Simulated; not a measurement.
# CuO6TeBa2, r2SCAN +U: a self-consistent calculation at fixed positions

Program: an electronic-structure code (development build), plane waves with its own PAW datasets. The cell is a slab in vacuum. It was generated, and needn't be a real material.

## Input

Lengths are in Å, energies in eV and positions fractional. Keys for the starting density, mixing and convergence are left out.

```yaml
crystal:
  lattice:
    - [5.524972, 0.0, 0.0]
    - [2.854313, -5.117416, 0.0]
    - [0.0, 0.0, 12.437008]
  atoms:
    - { symbol: Cu, position: [0.825997, 0.742289, 0.224097] }
    - { symbol: O, position: [0.022687, 0.877389, 0.315332] }
    - { symbol: O, position: [0.158256, 0.596705, 0.130887] }
    - { symbol: O, position: [0.693134, 0.568704, 0.122548] }
    - { symbol: O, position: [0.526519, 0.867327, 0.33707] }
    - { symbol: Te, position: [0.462707, 0.466958, 0.0377] }
    - { symbol: O, position: [0.067449, 0.314552, 0.343065] }
    - { symbol: O, position: [0.620107, 0.138226, 0.110268] }
    - { symbol: Ba, position: [0.524233, 0.348897, 0.322041] }
    - { symbol: Ba, position: [0.146334, 0.083008, 0.133925] }
kpoints:
  mp_grid: { grid: [4, 4, 1], shift: [0.0, 0.0, 0.0] }
magnetization:
  spin_polarized: true
scf:
  occupations: { method: fermi_dirac }
hamiltonian:
  pseudopotentials: { kind: paw }
  xc: r2scan
  hubbard:
    projectors: all-electron-ortho-atomic
    sites: [{ species: Cu, l: d, u_eff: 1.94 }]
basis:
  ecutwfc: 500
```

## Result

- Free energy: -28962.7214 eV per cell, -2896.2721 eV per atom (its zero depends on the PAW datasets)
- Energy extrapolated to zero smearing: -28962.7043 eV per cell
- Valence electrons: 91
- k-points at the start of the run: 10
- Spin: collinear
- Total spin moment of the cell: about 1.0 μB

Electrons near each atom are the smooth valence density's integral over a sphere (radii in Å: Cu 1.40, O 0.95, Te 1.40, Ba 1.40). The spheres may overlap, only waves up to 11 Å⁻¹ are summed, and the values aren't ionic charges. The spin moments are the program's own, from other spheres that don't overlap.

| Atom | Electrons | Spin moment, μB |
|---|---|---|
| Cu 1 | 18.78 | -0.41 |
| O 2 | 5.47 | 0.03 |
| O 3 | 5.76 | -0.01 |
| O 4 | 5.71 | -0.01 |
| O 5 | 5.38 | 0.58 |
| Te 6 | 14.68 | -0.01 |
| O 7 | 5.36 | 0.91 |
| O 8 | 5.70 | -0.01 |
| Ba 9 | 7.35 | -0.01 |
| Ba 10 | 7.36 | -0.01 |

Eigenvalues of the Hubbard occupation matrices (spin up; spin down):

- Cu 1 3d: 0.54 0.97 0.99 0.99 0.99; 0.94 0.96 0.98 0.99 0.99

Long-wave Fourier components of the smooth valence density, as its integral over the cell times exp(-iG·r), in electrons:

| h k l | d, Å | Re | Im |
|---|---|---|---|
| 0 0 1 | 12.437 | 23.9 | -65.1 |
| 0 0 2 | 6.218 | -18.0 | -15.8 |
| 0 1 0 | 5.117 | -11.8 | 10.1 |
| 1 1 0 | 4.898 | -2.74 | 12.3 |
| 1 0 0 | 4.825 | -4.47 | 10.3 |
| 0 1 1 | 4.732 | 0.10 | 2.43 |
| 0 1 -1 | 4.732 | -26.0 | -2.24 |
| 1 1 1 | 4.557 | 17.7 | 17.8 |
| 1 1 -1 | 4.557 | 1.45 | -3.93 |
| 1 0 1 | 4.498 | 2.10 | -4.31 |
| 1 0 -1 | 4.498 | -21.7 | 5.82 |
| 0 0 3 | 4.146 | 7.25 | -6.67 |
| 0 1 2 | 3.951 | -5.87 | -9.45 |
| 0 1 -2 | 3.951 | -14.5 | -25.2 |

This state isn't known to be the ground state.
